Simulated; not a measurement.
# Cl10Pa2, r2SCAN: a self-consistent calculation at fixed positions

Program: an electronic-structure code (development build), plane waves with its own PAW datasets. The cell is strained, with displaced atoms. It was generated, and needn't be a real material.

## Input

Lengths are in Å, energies in eV and positions fractional. Keys for the starting density, mixing and convergence are left out.

```yaml
crystal:
  lattice:
    - [3.896642, 5.78633, -0.05436]
    - [4.107501, -5.934395, 0.018783]
    - [2.265538, 0.010697, -8.051968]
  atoms:
    - { symbol: Cl, position: [0.272897, 0.709989, 0.745874] }
    - { symbol: Cl, position: [0.698293, 0.269621, 0.263289] }
    - { symbol: Cl, position: [0.397937, 0.270616, 0.657073] }
    - { symbol: Cl, position: [0.737223, 0.601509, 0.842914] }
    - { symbol: Cl, position: [0.632691, 0.761433, 0.336555] }
    - { symbol: Cl, position: [0.247413, 0.367549, 0.169024] }
    - { symbol: Cl, position: [0.109227, 0.867583, 0.439501] }
    - { symbol: Cl, position: [0.146571, 0.868867, 0.048488] }
    - { symbol: Cl, position: [0.900158, 0.154812, 0.560599] }
    - { symbol: Cl, position: [0.879649, 0.111489, 0.922166] }
    - { symbol: Pa, position: [0.059619, 0.949813, 0.743889] }
    - { symbol: Pa, position: [0.928408, 0.089854, 0.252676] }
kpoints:
  mp_grid: { grid: [3, 3, 3], shift: [0.5, 0.0, 0.0] }
magnetization:
  spin_polarized: false
scf:
  occupations: { method: fermi_dirac }
  lower_state_search: "off"
hamiltonian:
  pseudopotentials: { kind: paw }
  xc: r2scan
basis:
  ecutwfc: 500
```

## Result

- Free energy: -38174.4858 eV per cell, -3181.2072 eV per atom (its zero depends on the PAW datasets)
- Energy extrapolated to zero smearing: -38174.4857 eV per cell
- Valence electrons: 96
- k-points at the start of the run: 14
- Spin: not polarised

Electrons near each atom are the smooth valence density's integral over a sphere (radii in Å: Cl 1.28, Pa 1.40). The spheres may overlap, only waves up to 11 Å⁻¹ are summed, and the values aren't ionic charges.

| Atom | Electrons |
|---|---|
| Cl 1 | 6.20 |
| Cl 2 | 6.29 |
| Cl 3 | 6.22 |
| Cl 4 | 6.20 |
| Cl 5 | 6.27 |
| Cl 6 | 6.35 |
| Cl 7 | 6.25 |
| Cl 8 | 6.21 |
| Cl 9 | 6.31 |
| Cl 10 | 6.33 |
| Pa 11 | 9.64 |
| Pa 12 | 9.84 |

Long-wave Fourier components of the smooth valence density, as its integral over the cell times exp(-iG·r), in electrons:

| h k l | d, Å | Re | Im |
|---|---|---|---|
| 0 0 1 | 8.041 | -1.60 | 0.88 |
| 0 1 0 | 6.546 | 22.5 | -2.99 |
| 1 0 0 | 6.318 | 23.3 | 0.22 |
| 1 -1 0 | 5.857 | 17.4 | 1.24 |
| 0 1 1 | 5.757 | -13.4 | 0.91 |
| 1 0 1 | 5.649 | 12.1 | 0.37 |
| 1 -1 1 | 4.764 | 12.4 | 1.19 |
| 1 -1 -1 | 4.705 | -13.0 | -2.23 |
| 0 1 -1 | 4.592 | 5.13 | 2.20 |
| 1 0 -1 | 4.486 | -5.75 | -1.69 |
| 0 0 2 | 4.021 | -18.3 | 1.69 |
| 1 1 1 | 3.914 | 0.16 | 2.08 |
| 1 1 0 | 3.845 | 28.1 | -0.58 |
| 0 1 2 | 3.837 | -11.2 | 4.00 |

This state isn't known to be the ground state.
